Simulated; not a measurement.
# Na2Au4, PBE: a self-consistent calculation at fixed positions

Program: an electronic-structure code (development build), plane waves with its own PAW datasets. The cell matches entry 1510443 of the Crystallography Open Database, at 0.964 times its volume per atom.

## Input

Lengths are in Å, energies in eV and positions fractional. Keys for the starting density, mixing and convergence are left out.

```yaml
crystal:
  lattice:
    - [0.0, 3.87759418, 3.87759418]
    - [3.87759418, 0.0, 3.87759418]
    - [3.87759418, 3.87759418, 0.0]
  atoms:
    - { symbol: Na, position: [0.0, 0.0, 0.0] }
    - { symbol: Na, position: [0.25, 0.25, 0.25] }
    - { symbol: Au, position: [0.625, 0.625, 0.625] }
    - { symbol: Au, position: [0.125, 0.625, 0.625] }
    - { symbol: Au, position: [0.625, 0.625, 0.125] }
    - { symbol: Au, position: [0.625, 0.125, 0.625] }
kpoints:
  mp_grid: { grid: [4, 4, 4], shift: [0.0, 0.0, 0.0] }
magnetization:
  spin_polarized: false
scf:
  occupations: { method: cold, width: 0.0127 }
  lower_state_search: "off"
hamiltonian:
  pseudopotentials: { kind: paw }
  xc: pbe
basis:
  ecutwfc: 420
```

## Result

- Free energy: -55572.1846 eV per cell, -9262.0308 eV per atom (its zero depends on the PAW datasets)
- Energy extrapolated to zero smearing: -55572.1845 eV per cell
- Valence electrons: 94
- k-points at the start of the run: 8
- Spin: not polarised

Electrons near each atom are the smooth valence density's integral over a sphere (radii in Å: Na 1.40, Au 1.40). The spheres may overlap, only waves up to 11 Å⁻¹ are summed, and the values aren't ionic charges.

| Atom | Electrons |
|---|---|
| Na 1 | 8.31 |
| Na 2 | 8.31 |
| Au 3 | 17.95 |
| Au 4 | 17.95 |
| Au 5 | 17.95 |
| Au 6 | 17.95 |

Long-wave Fourier components of the smooth valence density, as its integral over the cell times exp(-iG·r), in electrons:

| h k l | d, Å | Re | Im |
|---|---|---|---|
| 0 0 1 | 4.478 | -13.8 | 13.8 |
| 0 1 0 | 4.478 | -13.8 | 13.8 |
| 1 0 0 | 4.478 | -13.8 | 13.8 |
| 1 1 1 | 4.478 | -13.8 | -13.8 |
| 0 1 -1 | 2.742 | 12.7 | 0.00 |
| 1 0 -1 | 2.742 | 12.7 | 0.00 |
| 1 1 2 | 2.742 | 12.7 | 0.00 |
| 1 2 1 | 2.742 | 12.7 | 0.00 |
| 1 -1 0 | 2.742 | 12.7 | 0.00 |
| 2 1 1 | 2.742 | 12.7 | 0.00 |
| 0 1 2 | 2.338 | 18.5 | 18.5 |
| 0 2 1 | 2.338 | 18.5 | 18.5 |
| 1 0 2 | 2.338 | 18.5 | 18.5 |
| 1 1 -1 | 2.338 | 18.5 | -18.5 |

This state isn't known to be the ground state.
